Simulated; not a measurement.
# B4GaInCa, PBE: a self-consistent calculation at fixed positions

Program: an electronic-structure code (development build), plane waves with its own PAW datasets. The cell is a known structure type with other elements put in, at an estimated volume. It was generated, and needn't be a real material.

## Input

Lengths are in Å, energies in eV and positions fractional. Keys for the starting density, mixing and convergence are left out.

```yaml
crystal:
  lattice:
    - [3.365753, 0.0, 0.0]
    - [-1.682877, 2.914828, 0.0]
    - [0.0, 0.0, 10.939773]
  atoms:
    - { symbol: B, position: [0.0, 0.0, 0.342] }
    - { symbol: B, position: [0.3333, 0.6667, 0.102] }
    - { symbol: Ga, position: [0.3333, 0.6667, 0.286] }
    - { symbol: In, position: [0.3333, 0.6667, 0.804] }
    - { symbol: Ca, position: [0.0, 0.0, 0.537] }
    - { symbol: B, position: [0.6667, 0.3333, 0.923] }
    - { symbol: B, position: [0.3333, 0.6667, 0.611] }
kpoints:
  mp_grid: { grid: [6, 6, 2], shift: [0.0, 0.0, 0.0] }
magnetization:
  spin_polarized: false
scf:
  occupations: { method: methfessel_paxton, width: 0.0573 }
  lower_state_search: "off"
hamiltonian:
  pseudopotentials: { kind: paw }
  xc: pbe
basis:
  ecutwfc: 420
```

## Result

- Free energy: -11807.0583 eV per cell, -1686.7226 eV per atom (its zero depends on the PAW datasets)
- Energy extrapolated to zero smearing: -11807.0581 eV per cell
- Valence electrons: 48
- k-points at the start of the run: 26
- Spin: not polarised

Electrons near each atom are the smooth valence density's integral over a sphere (radii in Å: B 1.15, Ga 1.40, In 1.40, Ca 1.40). The spheres may overlap, only waves up to 11 Å⁻¹ are summed, and the values aren't ionic charges.

| Atom | Electrons |
|---|---|
| B 1 | 2.87 |
| B 2 | 2.13 |
| Ga 3 | 12.71 |
| In 4 | 11.77 |
| Ca 5 | 9.33 |
| B 6 | 2.35 |
| B 7 | 2.91 |

Long-wave Fourier components of the smooth valence density, as its integral over the cell times exp(-iG·r), in electrons:

| h k l | d, Å | Re | Im |
|---|---|---|---|
| 0 0 1 | 10.940 | -6.90 | 0.66 |
| 0 0 2 | 5.470 | -9.89 | 7.61 |
| 0 0 3 | 3.647 | -3.87 | 8.95 |
| 1 -1 0 | 2.915 | -3.21 | 15.2 |
| 1 0 0 | 2.915 | -3.20 | -15.2 |
| 0 1 0 | 2.915 | -3.20 | 15.2 |
| 1 -1 1 | 2.817 | -4.57 | 0.06 |
| 1 -1 -1 | 2.817 | -8.41 | -1.41 |
| 1 0 1 | 2.817 | -8.41 | 1.41 |
| 1 0 -1 | 2.817 | -4.57 | -0.05 |
| 0 1 1 | 2.817 | -4.57 | 0.05 |
| 0 1 -1 | 2.817 | -8.41 | -1.41 |
| 0 0 4 | 2.735 | 6.65 | -18.7 |
| 1 -1 2 | 2.572 | 5.44 | -15.4 |

This state isn't known to be the ground state.
